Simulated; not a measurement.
# Si4Th2Os4, a composed functional: a self-consistent calculation at fixed positions

Program: an electronic-structure code (development build), plane waves with its own PAW datasets. The cell is strained, with displaced atoms. It was generated, and needn't be a real material.

## Input

Lengths are in Å, energies in eV and positions fractional. Keys for the starting density, mixing and convergence are left out.

```yaml
crystal:
  lattice:
    - [-2.131269, 6.255251, 4.927743]
    - [4.209423, -0.020682, 0.003814]
    - [2.089906, 2.067751, -4.923201]
  atoms:
    - { symbol: Si, position: [0.183909, 0.394457, 0.464158] }
    - { symbol: Si, position: [0.690693, 0.357922, 0.935996] }
    - { symbol: Si, position: [0.313196, 0.673363, 0.079896] }
    - { symbol: Si, position: [0.833168, 0.635896, 0.565523] }
    - { symbol: Th, position: [0.956822, 0.01215, 0.970385] }
    - { symbol: Th, position: [0.500642, 0.041471, 0.49354] }
    - { symbol: Os, position: [0.363213, 0.181279, 0.87494] }
    - { symbol: Os, position: [0.881286, 0.239581, 0.354157] }
    - { symbol: Os, position: [0.137586, 0.743561, 0.624083] }
    - { symbol: Os, position: [0.61061, 0.728448, 0.081013] }
kpoints:
  mp_grid: { grid: [3, 5, 4], shift: [0.0, 0.0, 0.0] }
magnetization:
  spin_polarized: false
scf:
  occupations: { method: fermi_dirac, width: 0.0111 }
  lower_state_search: "off"
hamiltonian:
  pseudopotentials: { kind: paw }
  xc: { exchange: r2scan, correlation: pbesol }
basis:
  ecutwfc: 500
```

## Result

- Free energy: -74732.2574 eV per cell, -7473.2257 eV per atom (its zero depends on the PAW datasets)
- Energy extrapolated to zero smearing: -74732.2559 eV per cell
- Valence electrons: 104
- k-points at the start of the run: 31
- Spin: not polarised

Electrons near each atom are the smooth valence density's integral over a sphere (radii in Å: Si 1.40, Th 1.40, Os 1.40). The spheres may overlap, only waves up to 11 Å⁻¹ are summed, and the values aren't ionic charges.

| Atom | Electrons |
|---|---|
| Si 1 | 4.50 |
| Si 2 | 4.25 |
| Si 3 | 4.49 |
| Si 4 | 3.97 |
| Th 5 | 8.62 |
| Th 6 | 8.56 |
| Os 7 | 15.41 |
| Os 8 | 15.22 |
| Os 9 | 15.31 |
| Os 10 | 15.18 |

Long-wave Fourier components of the smooth valence density, as its integral over the cell times exp(-iG·r), in electrons:

| h k l | d, Å | Re | Im |
|---|---|---|---|
| 1 0 0 | 7.670 | -0.40 | -0.36 |
| 0 0 1 | 5.153 | 3.09 | 3.10 |
| 1 0 -1 | 4.926 | -36.4 | 5.06 |
| 0 1 0 | 3.873 | 10.2 | -0.58 |
| 1 -1 -1 | 3.868 | 4.41 | 1.86 |
| 2 0 0 | 3.835 | 5.25 | 3.49 |
| 1 0 1 | 3.832 | 4.12 | 2.67 |
| 1 -1 0 | 3.705 | -4.14 | -0.45 |
| 0 1 1 | 3.674 | -0.87 | 5.99 |
| 2 0 -1 | 3.563 | -2.83 | 5.27 |
| 2 -1 -1 | 3.269 | -1.00 | 1.31 |
| 1 1 0 | 3.254 | -0.17 | -3.65 |
| 2 -1 0 | 2.974 | -24.9 | 8.62 |
| 1 1 1 | 2.945 | -22.7 | -10.4 |

This state isn't known to be the ground state.
